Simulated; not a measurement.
# BaEu2NiO4F, PBE: a self-consistent calculation at fixed positions

Program: an electronic-structure code (development build), plane waves with its own PAW datasets. The cell is a crystal's, with a point defect. It was generated, and needn't be a real material.

## Input

Lengths are in Å, energies in eV and positions fractional. Keys for the starting density, mixing and convergence are left out.

```yaml
crystal:
  lattice:
    - [0.028417, 5.836287, -0.062525]
    - [3.781155, 0.018454, 0.00925]
    - [1.890781, 2.988846, -5.803946]
  atoms:
    - { symbol: Ba, position: [0.017371, 0.047916, 0.990404] }
    - { symbol: Eu, position: [0.717337, 0.233279, 0.554215] }
    - { symbol: Eu, position: [0.293461, 0.786995, 0.417015] }
    - { symbol: Ni, position: [0.508727, 0.524426, 0.997782] }
    - { symbol: O, position: [0.134534, 0.366299, 0.261412] }
    - { symbol: F, position: [0.594529, 0.342825, 0.294208] }
    - { symbol: O, position: [0.870522, 0.65691, 0.712304] }
    - { symbol: O, position: [0.417425, 0.64086, 0.712998] }
    - { symbol: O, position: [0.494719, 0.993389, 0.993282] }
kpoints:
  mp_grid: { grid: [4, 5, 3], shift: [0.0, 0.5, 0.5] }
magnetization:
  spin_polarized: false
scf:
  occupations: { method: fermi_dirac }
  lower_state_search: "off"
hamiltonian:
  pseudopotentials: { kind: paw }
  xc: pbe
basis:
  ecutwfc: 420
```

## Result

- Free energy: -32396.2825 eV per cell, -3599.5869 eV per atom (its zero depends on the PAW datasets)
- Energy extrapolated to zero smearing: -32395.4773 eV per cell
- Valence electrons: 93
- k-points at the start of the run: 31
- Spin: not polarised

Electrons near each atom are the smooth valence density's integral over a sphere (radii in Å: Ba 1.40, Eu 1.40, Ni 1.38, O 0.95, F 0.96). The spheres may overlap, only waves up to 11 Å⁻¹ are summed, and the values aren't ionic charges.

| Atom | Electrons |
|---|---|
| Ba 1 | 7.37 |
| Eu 2 | 14.94 |
| Eu 3 | 14.89 |
| Ni 4 | 18.24 |
| O 5 | 5.64 |
| F 6 | 6.78 |
| O 7 | 5.62 |
| O 8 | 5.63 |
| O 9 | 5.73 |

Long-wave Fourier components of the smooth valence density, as its integral over the cell times exp(-iG·r), in electrons:

| h k l | d, Å | Re | Im |
|---|---|---|---|
| 0 0 1 | 5.776 | -1.11 | -2.28 |
| 1 0 1 | 5.254 | -20.8 | -0.95 |
| 1 0 0 | 5.164 | -24.1 | 0.89 |
| 0 1 0 | 3.599 | -13.8 | 0.28 |
| 0 1 1 | 3.588 | -13.0 | 1.87 |
| 1 0 2 | 3.246 | -1.89 | -0.04 |
| 1 1 1 | 3.187 | -5.96 | -5.31 |
| 1 0 -1 | 3.183 | 0.50 | -2.63 |
| 1 -1 0 | 3.159 | -5.13 | 0.66 |
| 2 0 1 | 2.917 | 21.4 | -0.60 |
| 0 0 2 | 2.888 | 16.1 | 2.73 |
| 1 1 2 | 2.800 | 26.7 | -1.50 |
| 1 -1 1 | 2.790 | 27.1 | 6.41 |
| 1 1 0 | 2.782 | 28.1 | -4.59 |

This state isn't known to be the ground state.
